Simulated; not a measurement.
# SO2Sm2, PBE: a self-consistent calculation at fixed positions

Program: an electronic-structure code (development build), plane waves with its own PAW datasets. The cell is strained, with displaced atoms. It was generated, and needn't be a real material.

## Input

Lengths are in Å, energies in eV and positions fractional. Keys for the starting density, mixing and convergence are left out.

```yaml
crystal:
  lattice:
    - [1.983322, 3.346766, -0.074454]
    - [-2.055334, 3.388342, -0.130496]
    - [0.096685, -0.204143, 6.914581]
  atoms:
    - { symbol: S, position: [0.996269, 0.959041, 0.015956] }
    - { symbol: O, position: [0.343306, 0.343535, 0.638245] }
    - { symbol: O, position: [0.707389, 0.606287, 0.381367] }
    - { symbol: Sm, position: [0.352411, 0.296962, 0.29105] }
    - { symbol: Sm, position: [0.686614, 0.652353, 0.719554] }
kpoints:
  mp_grid: { grid: [5, 5, 3], shift: [0.0, 0.0, 0.5] }
magnetization:
  spin_polarized: false
scf:
  occupations: { method: fermi_dirac }
  lower_state_search: "off"
hamiltonian:
  pseudopotentials: { kind: paw }
  xc: pbe
basis:
  ecutwfc: 420
```

## Result

- Free energy: -18526.6698 eV per cell, -3705.3340 eV per atom (its zero depends on the PAW datasets)
- Energy extrapolated to zero smearing: -18525.9364 eV per cell
- Valence electrons: 50
- k-points at the start of the run: 38
- Spin: not polarised

Electrons near each atom are the smooth valence density's integral over a sphere (radii in Å: S 1.32, O 0.95, Sm 1.40). The spheres may overlap, only waves up to 11 Å⁻¹ are summed, and the values aren't ionic charges.

| Atom | Electrons |
|---|---|
| S 1 | 5.33 |
| O 2 | 5.65 |
| O 3 | 5.65 |
| Sm 4 | 13.69 |
| Sm 5 | 13.72 |

Long-wave Fourier components of the smooth valence density, as the integral over the cell of the density times exp(-iG·r), in electrons:

| h k l | d, Å | Re | Im |
|---|---|---|---|
| 0 0 1 | 6.903 | -8.85 | 0.16 |
| 0 1 0 | 3.492 | -12.0 | -1.57 |
| 0 0 2 | 3.452 | -14.7 | 0.56 |
| 1 0 0 | 3.431 | -10.4 | 1.93 |
| 1 1 0 | 3.363 | -11.5 | 0.52 |
| 0 1 -1 | 3.186 | 19.8 | 4.34 |
| 1 1 -1 | 3.096 | -0.80 | 0.74 |
| 1 0 -1 | 3.082 | 16.3 | -0.83 |
| 1 0 1 | 3.064 | -1.52 | -0.11 |
| 0 1 1 | 3.050 | -1.69 | -0.41 |
| 1 1 1 | 2.955 | 14.9 | 0.74 |
| 0 1 -2 | 2.524 | 7.49 | 2.49 |
| 1 1 -2 | 2.483 | 6.67 | 1.22 |
| 1 0 -2 | 2.443 | 9.69 | 0.05 |

This state isn't known to be the ground state. Spin polarisation was switched off, and a magnetic state may lie much lower.
